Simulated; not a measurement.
# SbRb2NaI6, LDA: a self-consistent calculation at fixed positions

Program: an electronic-structure code (development build), plane waves with its own PAW datasets. The cell is a known structure type with other elements put in, at an estimated volume. It was generated, and needn't be a real material.

## Input

Lengths are in Å, energies in eV and positions fractional. Keys for the starting density, mixing and convergence are left out.

```yaml
crystal:
  lattice:
    - [0.0, 5.613484, 5.613484]
    - [5.613484, 0.0, 5.613484]
    - [5.613484, 5.613484, 0.0]
  atoms:
    - { symbol: Sb, position: [0.0, 0.0, 0.0] }
    - { symbol: Rb, position: [0.25, 0.25, 0.25] }
    - { symbol: Rb, position: [0.75, 0.75, 0.75] }
    - { symbol: Na, position: [0.5, 0.5, 0.5] }
    - { symbol: I, position: [0.76, 0.24, 0.24] }
    - { symbol: I, position: [0.24, 0.76, 0.24] }
    - { symbol: I, position: [0.24, 0.76, 0.76] }
    - { symbol: I, position: [0.76, 0.24, 0.76] }
    - { symbol: I, position: [0.24, 0.24, 0.76] }
    - { symbol: I, position: [0.76, 0.76, 0.24] }
kpoints:
  mp_grid: { grid: [3, 3, 3], shift: [0.0, 0.0, 0.0] }
magnetization:
  spin_polarized: false
scf:
  occupations: { method: fermi_dirac, width: 0.0112 }
  lower_state_search: "off"
hamiltonian:
  pseudopotentials: { kind: paw }
  xc: lda
basis:
  ecutwfc: 420
```

## Result

- Free energy: -58286.7669 eV per cell, -5828.6767 eV per atom (its zero depends on the PAW datasets)
- Energy extrapolated to zero smearing: -58286.7669 eV per cell
- Valence electrons: 144
- k-points at the start of the run: 4
- Spin: not polarised

Electrons near each atom are the smooth valence density's integral over a sphere (radii in Å: Sb 1.40, Rb 1.40, Na 1.40, I 1.40). The spheres may overlap, only waves up to 11 Å⁻¹ are summed, and the values aren't ionic charges.

| Atom | Electrons |
|---|---|
| Sb 1 | 13.37 |
| Rb 2 | 7.42 |
| Rb 3 | 7.42 |
| Na 4 | 8.44 |
| I 5 | 15.21 |
| I 6 | 15.21 |
| I 7 | 15.21 |
| I 8 | 15.21 |
| I 9 | 15.21 |
| I 10 | 15.21 |

Long-wave Fourier components of the smooth valence density, as its integral over the cell times exp(-iG·r), in electrons:

| h k l | d, Å | Re | Im |
|---|---|---|---|
| 0 1 0 | 6.482 | 10.4 | 0.00 |
| 1 0 0 | 6.482 | 10.4 | 0.00 |
| 0 0 1 | 6.482 | 10.4 | 0.00 |
| 1 1 1 | 6.482 | 10.4 | 0.00 |
| 0 1 1 | 5.614 | 35.7 | 0.00 |
| 1 0 1 | 5.614 | 35.7 | 0.00 |
| 1 1 0 | 5.614 | 35.7 | 0.00 |
| 0 1 -1 | 3.969 | 4.48 | 0.00 |
| 1 0 -1 | 3.969 | 4.48 | 0.00 |
| 1 1 2 | 3.969 | 4.48 | 0.00 |
| 1 2 1 | 3.969 | 4.48 | 0.00 |
| 1 -1 0 | 3.969 | 4.48 | 0.00 |
| 2 1 1 | 3.969 | 4.48 | 0.00 |
| 0 2 1 | 3.385 | 1.34 | 0.00 |

This state isn't known to be the ground state.
